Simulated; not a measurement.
# Cs2Te2Zn2Se6, a composed functional: a self-consistent calculation at fixed positions

Program: an electronic-structure code (development build), plane waves with its own PAW datasets. The cell is a known structure type with other elements put in, then strained and with its atoms displaced. It was generated, and needn't be a real material.

## Input

Lengths are in Å, energies in eV and positions fractional. Keys for the starting density, mixing and convergence are left out.

```yaml
crystal:
  lattice:
    - [4.179003, 0.083036, -0.04347]
    - [1.932478, -8.216335, 0.307265]
    - [0.114807, 0.459489, -11.117257]
  atoms:
    - { symbol: Cs, position: [0.768587, 0.484086, 0.770108] }
    - { symbol: Cs, position: [0.299204, 0.506098, 0.270773] }
    - { symbol: Te, position: [0.989942, 0.014256, 0.992841] }
    - { symbol: Te, position: [0.983521, 0.005513, 0.47049] }
    - { symbol: Zn, position: [0.420814, 0.062984, 0.768417] }
    - { symbol: Zn, position: [0.514228, 0.936935, 0.256762] }
    - { symbol: Se, position: [0.447791, 0.22007, 0.967616] }
    - { symbol: Se, position: [0.615439, 0.711991, 0.427908] }
    - { symbol: Se, position: [0.59544, 0.752189, 0.085256] }
    - { symbol: Se, position: [0.451386, 0.201905, 0.573229] }
    - { symbol: Se, position: [0.117209, 0.874155, 0.791362] }
    - { symbol: Se, position: [0.899701, 0.09217, 0.256703] }
kpoints:
  mp_grid: { grid: [5, 3, 2], shift: [0.0, 0.5, 0.5] }
magnetization:
  spin_polarized: false
scf:
  occupations: { method: fermi_dirac }
  lower_state_search: "off"
hamiltonian:
  pseudopotentials: { kind: paw }
  xc: { exchange: rpw86, correlation: lda }
basis:
  ecutwfc: 420
```

## Result

- Free energy: -65771.2871 eV per cell, -5480.9406 eV per atom (its zero depends on the PAW datasets)
- Energy extrapolated to zero smearing: -65771.1700 eV per cell
- Valence electrons: 170
- k-points at the start of the run: 15
- Spin: not polarised

Electrons near each atom are the smooth valence density's integral over a sphere (radii in Å: Cs 1.40, Te 1.40, Zn 1.40, Se 1.40). The spheres may overlap, only waves up to 11 Å⁻¹ are summed, and the values aren't ionic charges.

| Atom | Electrons |
|---|---|
| Cs 1 | 6.67 |
| Cs 2 | 6.71 |
| Te 3 | 14.12 |
| Te 4 | 14.02 |
| Zn 5 | 11.34 |
| Zn 6 | 11.43 |
| Se 7 | 15.07 |
| Se 8 | 14.96 |
| Se 9 | 15.00 |
| Se 10 | 15.00 |
| Se 11 | 15.20 |
| Se 12 | 15.21 |

Long-wave Fourier components of the smooth valence density, as its integral over the cell times exp(-iG·r), in electrons:

| h k l | d, Å | Re | Im |
|---|---|---|---|
| 0 0 1 | 11.089 | 5.05 | -7.48 |
| 0 1 0 | 8.233 | 62.1 | 0.98 |
| 0 1 -1 | 6.880 | -9.09 | -0.05 |
| 0 1 1 | 6.369 | 19.2 | -0.49 |
| 0 0 2 | 5.544 | 3.66 | 13.6 |
| 0 1 -2 | 4.780 | 6.26 | -14.1 |
| 0 1 2 | 4.436 | -7.66 | -0.94 |
| 0 2 0 | 4.116 | 3.90 | -18.8 |
| 1 0 0 | 4.085 | -20.8 | 5.14 |
| 1 1 0 | 4.012 | 4.25 | -2.53 |
| 0 2 -1 | 3.965 | 7.13 | 11.5 |
| 1 0 1 | 3.881 | 22.6 | -2.37 |
| 1 0 -1 | 3.787 | -21.6 | -6.25 |
| 1 1 -1 | 3.775 | 11.5 | 2.58 |

This state isn't known to be the ground state.
